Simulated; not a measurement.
# F6MoNa, r2SCAN: a self-consistent calculation at fixed positions

Program: an electronic-structure code (development build), plane waves with its own PAW datasets. The cell is a slab in vacuum. It was generated, and needn't be a real material.

## Input

Lengths are in Å, energies in eV and positions fractional. Keys for the starting density, mixing and convergence are left out.

```yaml
crystal:
  lattice:
    - [5.875694, 0.0, 0.0]
    - [3.019397, -4.967488, 0.0]
    - [0.0, 0.0, 20.37200677]
  atoms:
    - { symbol: F, position: [0.255143, 0.26024, 0.41869298], spin: 0.6 }
    - { symbol: F, position: [0.398208, 0.978265, 0.52138811], spin: 0.6 }
    - { symbol: F, position: [0.962674, 0.984294, 0.51682623], spin: 0.6 }
    - { symbol: F, position: [0.832509, 0.262688, 0.41723921], spin: 0.6 }
    - { symbol: F, position: [0.972057, 0.402546, 0.51316863], spin: 0.6 }
    - { symbol: F, position: [0.253582, 0.828385, 0.42106958], spin: 0.6 }
    - { symbol: Mo, position: [0.11349, 0.136915, 0.46302832], spin: -3.0 }
    - { symbol: Na, position: [0.798084, 0.781691, 0.58276079], spin: 0.6 }
kpoints:
  mp_grid: { grid: [4, 4, 1], shift: [0.5, 0.0, 0.0] }
magnetization:
  spin_polarized: true
scf:
  occupations: { method: fermi_dirac }
  lower_state_search: "off"
hamiltonian:
  pseudopotentials: { kind: paw }
  xc: r2scan
efield:
  axis: 3
  dipole_correction: true
basis:
  ecutwfc: 500
```

## Result

- Free energy: -11315.3038 eV per cell, -1414.4130 eV per atom (its zero depends on the PAW datasets)
- Valence electrons: 65
- Spin: collinear
- Total spin moment of the cell: about -1.0 μB

Electrons near each atom are the smooth valence density's integral over a sphere (radii in Å: F 0.96, Mo 1.40, Na 1.40). The spheres may overlap, only waves up to 11 Å⁻¹ are summed, and the values aren't ionic charges. The spin moments are the program's own, from other spheres that don't overlap.

| Atom | Electrons | Spin moment, μB |
|---|---|---|
| F 1 | 6.96 | -0.01 |
| F 2 | 6.82 | -0.02 |
| F 3 | 6.81 | 0.00 |
| F 4 | 6.89 | -0.05 |
| F 5 | 6.96 | -0.03 |
| F 6 | 6.84 | -0.02 |
| Mo 7 | 16.24 | -0.30 |
| Na 8 | 8.16 | 0.00 |

Long-wave Fourier components of the smooth valence density, as the integral over the cell of the density times exp(-iG·r), in electrons:

| h k l | d, Å | Re | Im |
|---|---|---|---|
| 0 0 1 | 20.372 | -60.1 | -6.81 |
| 0 0 2 | 10.186 | 47.0 | 11.7 |
| 0 0 3 | 6.791 | -29.4 | -13.2 |
| 1 1 0 | 5.094 | -5.11 | -20.2 |
| 0 0 4 | 5.093 | 11.8 | 10.8 |
| 1 0 0 | 5.021 | 20.5 | -8.13 |
| 0 1 0 | 4.968 | 18.2 | -9.75 |
| 1 1 1 | 4.942 | -1.67 | 13.5 |
| 1 1 -1 | 4.942 | 11.2 | 25.3 |
| 1 0 1 | 4.875 | -27.8 | 6.33 |
| 1 0 -1 | 4.875 | -11.2 | 9.50 |
| 0 1 1 | 4.826 | -26.3 | 8.77 |
| 0 1 -1 | 4.826 | -8.44 | 10.1 |
| 1 1 2 | 4.556 | 7.40 | -6.90 |

This state isn't known to be the ground state.
